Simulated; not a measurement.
# CSH4, r2SCAN: a self-consistent calculation at fixed positions

Program: an electronic-structure code (development build), plane waves with its own PAW datasets. The system is an isolated atom, molecule or cluster in a periodic box.

## Input

Lengths are in Å, energies in eV and positions fractional. Keys for the starting density, mixing and convergence are left out.

```yaml
crystal:
  lattice:
    - [13.318217, 0.0, 0.0]
    - [0.0, 14.635456, 0.0]
    - [0.0, 0.0, 13.393625]
  atoms:
    - { symbol: C, position: [0.491428111, 0.451355823, 0.49746218] }
    - { symbol: S, position: [0.570640025, 0.542937895, 0.573057383] }
    - { symbol: H, position: [0.542002436, 0.390716167, 0.499450297] }
    - { symbol: H, position: [0.483156302, 0.490157733, 0.426942617] }
    - { symbol: H, position: [0.429359975, 0.448968092, 0.529489062] }
    - { symbol: H, position: [0.510211902, 0.609283833, 0.550973308] }
kpoints:
  mp_grid: { grid: [1, 1, 1], shift: [0.0, 0.0, 0.0] }
magnetization:
  spin_polarized: false
scf:
  occupations: { method: fermi_dirac }
  lower_state_search: "off"
hamiltonian:
  pseudopotentials: { kind: paw }
  xc: r2scan
basis:
  ecutwfc: 500
```

## Result

- Free energy: -1221.0302 eV per cell, -203.5050 eV per atom (its zero depends on the PAW datasets)
- Energy extrapolated to zero smearing: -1221.0302 eV per cell
- Valence electrons: 14
- k-points at the start of the run: 1
- Spin: not polarised

Electrons near each atom are the smooth valence density's integral over a sphere (radii in Å: C 1.06, S 1.32, H 0.66). The spheres may overlap, only waves up to 11 Å⁻¹ are summed, and the values aren't ionic charges.

| Atom | Electrons |
|---|---|
| C 1 | 4.49 |
| S 2 | 5.54 |
| H 3 | 0.84 |
| H 4 | 0.85 |
| H 5 | 1.11 |
| H 6 | 0.82 |

Long-wave Fourier components of the smooth valence density, as its integral over the cell times exp(-iG·r), in electrons:

| h k l | d, Å | Re | Im |
|---|---|---|---|
| 0 1 0 | 14.636 | -12.8 | 0.05 |
| 0 0 1 | 13.394 | -12.7 | 2.61 |
| 1 0 0 | 13.318 | -12.8 | 2.16 |
| 0 1 1 | 9.881 | 10.8 | -2.21 |
| 0 1 -1 | 9.881 | 12.5 | 2.52 |
| 1 1 0 | 9.850 | 10.9 | -1.86 |
| 1 -1 0 | 9.850 | 12.5 | -2.05 |
| 1 0 1 | 9.444 | 10.6 | -4.07 |
| 1 0 -1 | 9.444 | 12.7 | 0.43 |
| 1 1 1 | 7.935 | -8.23 | 3.10 |
| 1 1 -1 | 7.935 | -11.7 | -0.37 |
| 1 -1 1 | 7.935 | -11.1 | 4.24 |
| 1 -1 -1 | 7.935 | -11.5 | -0.42 |
| 0 2 0 | 7.318 | 9.59 | -0.01 |

This state isn't known to be the ground state.
